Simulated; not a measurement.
# Re2O2Br2, r2SCAN +U: a self-consistent calculation at fixed positions

Program: an electronic-structure code (development build), plane waves with its own PAW datasets. The cell is a known structure type with other elements put in, then strained and with its atoms displaced. It was generated, and needn't be a real material.

## Input

Lengths are in Å, energies in eV and positions fractional. Keys for the starting density, mixing and convergence are left out.

```yaml
crystal:
  lattice:
    - [3.970155, 0.025168, 0.006204]
    - [0.021057, 3.416998, -0.01116]
    - [0.013425, -0.028867, 8.510464]
  atoms:
    - { symbol: Re, position: [0.268735, 0.282541, 0.112357] }
    - { symbol: Re, position: [0.763351, 0.745073, 0.88978] }
    - { symbol: O, position: [0.257244, 0.779778, 0.980607] }
    - { symbol: O, position: [0.766197, 0.209629, 0.995424] }
    - { symbol: Br, position: [0.248553, 0.767477, 0.306013] }
    - { symbol: Br, position: [0.784621, 0.225878, 0.690957] }
kpoints:
  mp_grid: { grid: [5, 5, 2], shift: [0.0, 0.0, 0.0] }
magnetization:
  spin_polarized: false
scf:
  occupations: { method: fermi_dirac }
  lower_state_search: "off"
hamiltonian:
  pseudopotentials: { kind: paw }
  xc: r2scan
  hubbard:
    projectors: all-electron-ortho-atomic
    sites: [{ species: Re, l: d, u_eff: 3.8 }]
basis:
  ecutwfc: 500
```

## Result

- Free energy: -28472.0705 eV per cell, -4745.3451 eV per atom (its zero depends on the PAW datasets)
- Energy extrapolated to zero smearing: -28472.0432 eV per cell
- Valence electrons: 56
- k-points at the start of the run: 26
- Spin: not polarised

Electrons near each atom are the smooth valence density's integral over a sphere (radii in Å: Re 1.40, O 0.95, Br 1.40). The spheres may overlap, only waves up to 11 Å⁻¹ are summed, and the values aren't ionic charges.

| Atom | Electrons |
|---|---|
| Re 1 | 13.88 |
| Re 2 | 14.24 |
| O 3 | 5.86 |
| O 4 | 5.93 |
| Br 5 | 6.42 |
| Br 6 | 6.39 |

Eigenvalues of the Hubbard occupation matrices (for one spin):

- Re 1 5d: 0.24 0.28 0.34 0.97 0.97
- Re 2 5d: 0.23 0.27 0.35 0.92 0.96

Long-wave Fourier components of the smooth valence density, as its integral over the cell times exp(-iG·r), in electrons:

| h k l | d, Å | Re | Im |
|---|---|---|---|
| 0 0 1 | 8.510 | 28.1 | 0.71 |
| 0 0 2 | 4.255 | 7.16 | 1.35 |
| 1 0 0 | 3.970 | 0.89 | -0.22 |
| 1 0 1 | 3.602 | -19.1 | 1.95 |
| 1 0 -1 | 3.593 | 18.7 | -1.94 |
| 0 1 0 | 3.417 | 0.89 | 0.32 |
| 0 1 -1 | 3.178 | 5.66 | -0.88 |
| 0 1 1 | 3.163 | -5.31 | 1.57 |
| 1 0 2 | 2.907 | -11.5 | 1.61 |
| 1 0 -2 | 2.898 | 11.2 | -0.77 |
| 0 0 3 | 2.837 | 4.93 | 2.19 |
| 0 1 -2 | 2.673 | 18.6 | -1.28 |
| 0 1 2 | 2.655 | -16.6 | 1.46 |
| 1 1 0 | 2.606 | -1.64 | 1.97 |

This state isn't known to be the ground state.
